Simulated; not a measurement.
# N8Ga4Mg4, PBE: a self-consistent calculation at fixed positions

Program: an electronic-structure code (development build), plane waves with its own PAW datasets. The cell is a known structure type with other elements put in, then strained and with its atoms displaced. It was generated, and needn't be a real material.

## Input

Lengths are in Å, energies in eV and positions fractional. Keys for the starting density, mixing and convergence are left out.

```yaml
crystal:
  lattice:
    - [5.346344, 0.016167, 0.012469]
    - [0.019843, 6.382415, 0.022513]
    - [0.011791, 0.017344, 5.168473]
  atoms:
    - { symbol: "N", position: [0.055273, 0.1213, 0.35719] }
    - { symbol: "N", position: [0.925405, 0.891244, 0.868698] }
    - { symbol: "N", position: [0.440341, 0.598657, 0.858738] }
    - { symbol: "N", position: [0.552069, 0.420231, 0.337746] }
    - { symbol: "N", position: [0.100137, 0.640192, 0.430217] }
    - { symbol: "N", position: [0.895749, 0.337415, 0.895811] }
    - { symbol: "N", position: [0.388084, 0.168446, 0.900873] }
    - { symbol: "N", position: [0.592225, 0.852262, 0.408414] }
    - { symbol: Ga, position: [0.085251, 0.122267, 0.991652] }
    - { symbol: Ga, position: [0.926082, 0.869583, 0.475535] }
    - { symbol: Ga, position: [0.42062, 0.612902, 0.495364] }
    - { symbol: Ga, position: [0.568248, 0.359041, 0.997223] }
    - { symbol: Mg, position: [0.08018, 0.603783, 0.981431] }
    - { symbol: Mg, position: [0.899881, 0.369805, 0.47876] }
    - { symbol: Mg, position: [0.410958, 0.111505, 0.499763] }
    - { symbol: Mg, position: [0.576175, 0.873709, 0.002857] }
kpoints:
  mp_grid: { grid: [4, 3, 4], shift: [0.0, 0.5, 0.5] }
magnetization:
  spin_polarized: false
scf:
  occupations: { method: fermi_dirac, width: 0.0183 }
  lower_state_search: "off"
hamiltonian:
  pseudopotentials: { kind: paw }
  xc: pbe
basis:
  ecutwfc: 420
```

## Result

- Free energy: -25896.6187 eV per cell, -1618.5387 eV per atom (its zero depends on the PAW datasets)
- Energy extrapolated to zero smearing: -25896.6099 eV per cell
- Valence electrons: 132
- k-points at the start of the run: 24
- Spin: not polarised

Electrons near each atom are the smooth valence density's integral over a sphere (radii in Å: N 1.02, Ga 1.40, Mg 1.40). The spheres may overlap, only waves up to 11 Å⁻¹ are summed, and the values aren't ionic charges.

| Atom | Electrons |
|---|---|
| N 1 | 5.03 |
| N 2 | 4.92 |
| N 3 | 5.00 |
| N 4 | 5.21 |
| N 5 | 5.12 |
| N 6 | 5.07 |
| N 7 | 5.29 |
| N 8 | 5.05 |
| Ga 9 | 14.07 |
| Ga 10 | 13.62 |
| Ga 11 | 14.35 |
| Ga 12 | 14.37 |
| Mg 13 | 9.59 |
| Mg 14 | 9.92 |
| Mg 15 | 9.65 |
| Mg 16 | 9.65 |

Long-wave Fourier components of the smooth valence density, as its integral over the cell times exp(-iG·r), in electrons:

| h k l | d, Å | Re | Im |
|---|---|---|---|
| 0 1 0 | 6.382 | -1.22 | -2.05 |
| 1 0 0 | 5.346 | -0.99 | -1.13 |
| 0 0 1 | 5.168 | 0.20 | -1.11 |
| 1 1 0 | 4.111 | 9.37 | 0.14 |
| 1 -1 0 | 4.086 | 11.1 | 0.60 |
| 0 1 1 | 4.030 | 0.98 | -13.8 |
| 0 1 -1 | 4.003 | 0.37 | -12.6 |
| 1 0 1 | 3.724 | 1.14 | -0.64 |
| 1 0 -1 | 3.707 | -2.67 | -0.42 |
| 1 1 1 | 3.230 | -3.29 | -2.71 |
| 1 -1 -1 | 3.207 | 0.93 | -1.71 |
| 1 1 -1 | 3.205 | -0.10 | -1.01 |
| 1 -1 1 | 3.204 | 1.22 | -4.52 |
| 0 2 0 | 3.191 | 0.54 | -0.13 |

This state isn't known to be the ground state.
